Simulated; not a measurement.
# N3O6CdCs, PBE: a self-consistent calculation at fixed positions

Program: an electronic-structure code (development build), plane waves with its own PAW datasets. The cell matches entry 1531096 of the Crystallography Open Database, at 0.982 times its volume per atom.

## Input

Lengths are in Å, energies in eV and positions fractional. Keys for the starting density, mixing and convergence are left out.

```yaml
crystal:
  lattice:
    - [3.841839, 2.218083, 3.119987]
    - [-3.841839, 2.218083, 3.119987]
    - [0.0, -4.436177, 3.119987]
  atoms:
    - { symbol: "N", position: [0.0395, 0.0897, 0.4851] }
    - { symbol: "N", position: [0.4851, 0.0395, 0.0897] }
    - { symbol: "N", position: [0.0897, 0.4851, 0.0395] }
    - { symbol: O, position: [0.8699, 0.0041, 0.6095] }
    - { symbol: O, position: [0.6095, 0.8699, 0.0041] }
    - { symbol: O, position: [0.0041, 0.6095, 0.8699] }
    - { symbol: Cd, position: [0.0194, 0.0193, 0.0194] }
    - { symbol: O, position: [0.2497, 0.0769, 0.5715] }
    - { symbol: O, position: [0.5715, 0.2497, 0.0769] }
    - { symbol: O, position: [0.0769, 0.5715, 0.2497] }
    - { symbol: Cs, position: [0.5553, 0.5552, 0.5553] }
kpoints:
  mp_grid: { grid: [4, 4, 4], shift: [0.5, 0.5, 0.5] }
magnetization:
  spin_polarized: false
scf:
  occupations: { method: gaussian, width: 0.0128 }
  lower_state_search: "off"
hamiltonian:
  pseudopotentials: { kind: paw }
  xc: pbe
basis:
  ecutwfc: 420
```

## Result

- Free energy: -18473.1820 eV per cell, -1679.3802 eV per atom (its zero depends on the PAW datasets)
- Energy extrapolated to zero smearing: -18473.1820 eV per cell
- Valence electrons: 80
- k-points at the start of the run: 32
- Spin: not polarised

Electrons near each atom are the smooth valence density's integral over a sphere (radii in Å: N 1.02, O 0.95, Cd 1.40, Cs 1.40). The spheres may overlap, only waves up to 11 Å⁻¹ are summed, and the values aren't ionic charges.

| Atom | Electrons |
|---|---|
| N 1 | 6.16 |
| N 2 | 6.16 |
| N 3 | 6.16 |
| O 4 | 6.01 |
| O 5 | 6.01 |
| O 6 | 6.01 |
| Cd 7 | 18.56 |
| O 8 | 5.98 |
| O 9 | 5.98 |
| O 10 | 5.98 |
| Cs 11 | 6.71 |

Long-wave Fourier components of the smooth valence density, as its integral over the cell times exp(-iG·r), in electrons:

| h k l | d, Å | Re | Im |
|---|---|---|---|
| 0 0 1 | 5.423 | 19.7 | -2.10 |
| 0 1 0 | 5.423 | 19.7 | -2.09 |
| 1 0 0 | 5.423 | 19.7 | -2.10 |
| 1 -1 0 | 3.842 | 11.4 | -0.92 |
| 0 1 -1 | 3.842 | 11.4 | -0.90 |
| 1 0 -1 | 3.842 | 11.4 | 0.91 |
| 0 1 1 | 3.828 | 5.56 | 3.12 |
| 1 0 1 | 3.828 | 5.55 | 3.11 |
| 1 1 0 | 3.828 | 5.56 | 3.12 |
| 1 -1 -1 | 3.135 | -5.78 | -6.89 |
| 1 -1 1 | 3.135 | -5.78 | 6.87 |
| 1 1 -1 | 3.135 | -5.78 | 6.89 |
| 1 1 1 | 3.120 | 1.33 | 10.6 |
| 0 0 2 | 2.712 | 25.7 | -14.4 |

This state isn't known to be the ground state.
